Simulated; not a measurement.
# Ge2Nd2Co2, PBE: a self-consistent calculation at fixed positions

Program: an electronic-structure code (development build), plane waves with its own PAW datasets. The cell is strained, with displaced atoms. It was generated, and needn't be a real material.

## Input

Lengths are in Å, energies in eV and positions fractional. Keys for the starting density, mixing and convergence are left out.

```yaml
crystal:
  lattice:
    - [4.164245, 0.075316, -0.031553]
    - [0.075316, 4.188748, 0.07637]
    - [-0.051713, 0.125161, 6.780029]
  atoms:
    - { symbol: Ge, position: [0.983013, 0.495937, 0.830396] }
    - { symbol: Ge, position: [0.539412, 0.949934, 0.212099] }
    - { symbol: Nd, position: [0.010927, 0.498219, 0.343195] }
    - { symbol: Nd, position: [0.473815, 0.990227, 0.693362] }
    - { symbol: Co, position: [0.010161, 0.009475, 0.998646] }
    - { symbol: Co, position: [0.504, 0.505098, 0.003541] }
kpoints:
  mp_grid: { grid: [4, 4, 3], shift: [0.5, 0.0, 0.5] }
magnetization:
  spin_polarized: false
scf:
  occupations: { method: fermi_dirac }
  lower_state_search: "off"
hamiltonian:
  pseudopotentials: { kind: paw }
  xc: pbe
basis:
  ecutwfc: 420
```

## Result

- Free energy: -33504.2577 eV per cell, -5584.0429 eV per atom (its zero depends on the PAW datasets)
- Energy extrapolated to zero smearing: -33503.6538 eV per cell
- Valence electrons: 90
- k-points at the start of the run: 24
- Spin: not polarised

Electrons near each atom are the smooth valence density's integral over a sphere (radii in Å: Ge 1.40, Nd 1.40, Co 1.39). The spheres may overlap, only waves up to 11 Å⁻¹ are summed, and the values aren't ionic charges.

| Atom | Electrons |
|---|---|
| Ge 1 | 13.29 |
| Ge 2 | 13.14 |
| Nd 3 | 11.59 |
| Nd 4 | 11.60 |
| Co 5 | 16.78 |
| Co 6 | 16.79 |

Long-wave Fourier components of the smooth valence density, as its integral over the cell times exp(-iG·r), in electrons:

| h k l | d, Å | Re | Im |
|---|---|---|---|
| 0 0 1 | 6.776 | 30.6 | -0.24 |
| 0 1 0 | 4.184 | -0.57 | 3.34 |
| 1 0 0 | 4.162 | 0.34 | 1.34 |
| 0 1 1 | 3.621 | 1.81 | -4.44 |
| 1 0 -1 | 3.572 | -1.33 | -4.35 |
| 1 0 1 | 3.521 | 3.34 | 7.13 |
| 0 1 -1 | 3.503 | -4.06 | 4.83 |
| 0 0 2 | 3.388 | 3.12 | 5.77 |
| 1 1 0 | 3.006 | -7.01 | -5.33 |
| 1 -1 0 | 2.898 | -5.04 | 4.21 |
| 1 1 1 | 2.763 | 24.6 | -2.38 |
| 1 1 -1 | 2.733 | 20.5 | -2.97 |
| 1 -1 -1 | 2.701 | 16.4 | 1.98 |
| 0 1 2 | 2.682 | -3.09 | -22.5 |

This state isn't known to be the ground state.
